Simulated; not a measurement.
# BrH2, Hartree-Fock: a self-consistent calculation at fixed positions

Program: an electronic-structure code (development build), plane waves with its own PAW datasets. The cell is a known structure type with other elements put in, then strained and with its atoms displaced. It was generated, and needn't be a real material.

## Input

Lengths are in Å, energies in eV and positions fractional. Keys for the starting density, mixing and convergence are left out.

```yaml
crystal:
  lattice:
    - [0.000133, 2.801159, 2.648182]
    - [2.759661, -0.03464, 2.682956]
    - [2.735874, 2.812145, -0.010853]
  atoms:
    - { symbol: Br, position: [0.988896, 0.922181, 0.082076] }
    - { symbol: H, position: [0.209293, 0.218011, 0.217991] }
    - { symbol: H, position: [0.767914, 0.717649, 0.773704] }
kpoints:
  mp_grid: { grid: [3, 3, 3], shift: [0, 0, 0] }
magnetization:
  spin_polarized: false
scf:
  occupations: { method: fermi_dirac, width: 0.0181 }
hamiltonian:
  pseudopotentials: { kind: paw }
  xc: hf
basis:
  ecutwfc: 420
```

## Result

The hybrid ran on the mesh above. Its free energy and density were then corrected to a 6×6×6 mesh, by adding the change that a PBE run showed between the two meshes.

- Free energy: -2768.7600 eV per cell, -922.9200 eV per atom (its zero depends on the PAW datasets)
- Valence electrons: 9
- k-points at the start of the run: 14
- Spin: not polarised

Electrons near each atom are the smooth valence density's integral over a sphere (radii in Å: Br 1.40, H 0.66). The spheres may overlap, only waves up to 11 Å⁻¹ are summed, and the values aren't ionic charges.

| Atom | Electrons |
|---|---|
| Br 1 | 5.94 |
| H 2 | 0.41 |
| H 3 | 0.41 |

Long-wave Fourier components of the smooth valence density, as its integral over the cell times exp(-iG·r), in electrons:

| h k l | d, Å | Re | Im |
|---|---|---|---|
| 0 1 0 | 3.206 | 2.75 | 1.47 |
| 0 0 1 | 3.169 | 2.85 | -1.49 |
| 1 1 1 | 3.153 | 2.66 | -0.01 |
| 1 0 0 | 3.152 | 3.22 | 0.23 |
| 1 0 1 | 2.824 | 1.27 | -1.16 |
| 0 1 1 | 2.748 | 1.35 | -0.28 |
| 1 1 0 | 2.671 | 0.94 | 0.89 |
| 1 -1 0 | 1.977 | 1.13 | -0.32 |
| 1 1 2 | 1.961 | 1.02 | -0.15 |
| 0 1 -1 | 1.956 | 0.88 | 0.58 |
| 2 1 1 | 1.924 | 0.95 | 0.24 |
| 1 2 1 | 1.923 | 0.93 | 0.55 |
| 1 0 -1 | 1.907 | 0.94 | 0.28 |
| 1 -1 1 | 1.703 | 0.21 | -0.09 |

A later search on this cell and these settings reached a state 16 meV per atom lower, so the state above isn't the ground state.
